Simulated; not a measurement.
# PdI2Cs2Br4, a composed functional: a self-consistent calculation at fixed positions

Program: an electronic-structure code (development build), plane waves with its own PAW datasets. The cell matches entry 1535198 of the Crystallography Open Database, at 0.965 times its volume per atom.

## Input

Lengths are in Å, energies in eV and positions fractional. Keys for the starting density, mixing and convergence are left out.

```yaml
crystal:
  lattice:
    - [-4.19518437, 4.19518437, 4.48955293]
    - [4.19518437, -4.19518437, 4.48955293]
    - [4.19518437, 4.19518437, -4.48955293]
  atoms:
    - { symbol: Pd, position: [0.0, 0.0, 0.0] }
    - { symbol: I, position: [0.34815, 0.34815, 0.0] }
    - { symbol: I, position: [0.65185, 0.65185, 0.0] }
    - { symbol: Cs, position: [0.75, 0.25, 0.5] }
    - { symbol: Cs, position: [0.25, 0.75, 0.5] }
    - { symbol: Br, position: [0.20356, 0.20356, 0.40712] }
    - { symbol: Br, position: [0.20356, 0.79644, 0.0] }
    - { symbol: Br, position: [0.79644, 0.79644, 0.59288] }
    - { symbol: Br, position: [0.79644, 0.20356, 0.0] }
kpoints:
  mp_grid: { grid: [3, 3, 3], shift: [0.5, 0.5, 0.5] }
magnetization:
  spin_polarized: false
scf:
  occupations: { method: gaussian, width: 0.0111 }
  lower_state_search: "off"
hamiltonian:
  pseudopotentials: { kind: paw }
  xc: { exchange: b88, correlation: pbe }
basis:
  ecutwfc: 420
```

## Result

- Free energy: -44636.0434 eV per cell, -4959.5604 eV per atom (its zero depends on the PAW datasets)
- Energy extrapolated to zero smearing: -44636.0434 eV per cell
- Valence electrons: 98
- k-points at the start of the run: 6
- Spin: not polarised

Electrons near each atom are the smooth valence density's integral over a sphere (radii in Å: Pd 1.40, I 1.40, Cs 1.40, Br 1.40). The spheres may overlap, only waves up to 11 Å⁻¹ are summed, and the values aren't ionic charges.

| Atom | Electrons |
|---|---|
| Pd 1 | 17.41 |
| I 2 | 15.05 |
| I 3 | 15.05 |
| Cs 4 | 6.69 |
| Cs 5 | 6.69 |
| Br 6 | 6.13 |
| Br 7 | 6.13 |
| Br 8 | 6.13 |
| Br 9 | 6.13 |

Long-wave Fourier components of the smooth valence density, as its integral over the cell times exp(-iG·r), in electrons:

| h k l | d, Å | Re | Im |
|---|---|---|---|
| 0 1 0 | 6.130 | 5.54 | 0.00 |
| 0 1 -1 | 6.130 | 5.54 | 0.00 |
| 1 0 0 | 6.130 | 5.54 | 0.00 |
| 1 0 -1 | 6.130 | 5.54 | 0.00 |
| 0 0 1 | 5.933 | 33.9 | 0.00 |
| 1 -1 0 | 5.933 | 33.9 | 0.00 |
| 1 1 -1 | 4.490 | 14.1 | 0.00 |
| 1 -1 1 | 4.195 | 34.1 | 0.00 |
| 1 -1 -1 | 4.195 | 34.1 | 0.00 |
| 0 2 -1 | 3.580 | 14.6 | 0.00 |
| 1 1 0 | 3.580 | 14.6 | 0.00 |
| 1 1 -2 | 3.580 | 14.6 | 0.00 |
| 2 0 -1 | 3.580 | 14.6 | 0.00 |
| 0 1 1 | 3.462 | -3.78 | 0.00 |

This state isn't known to be the ground state.
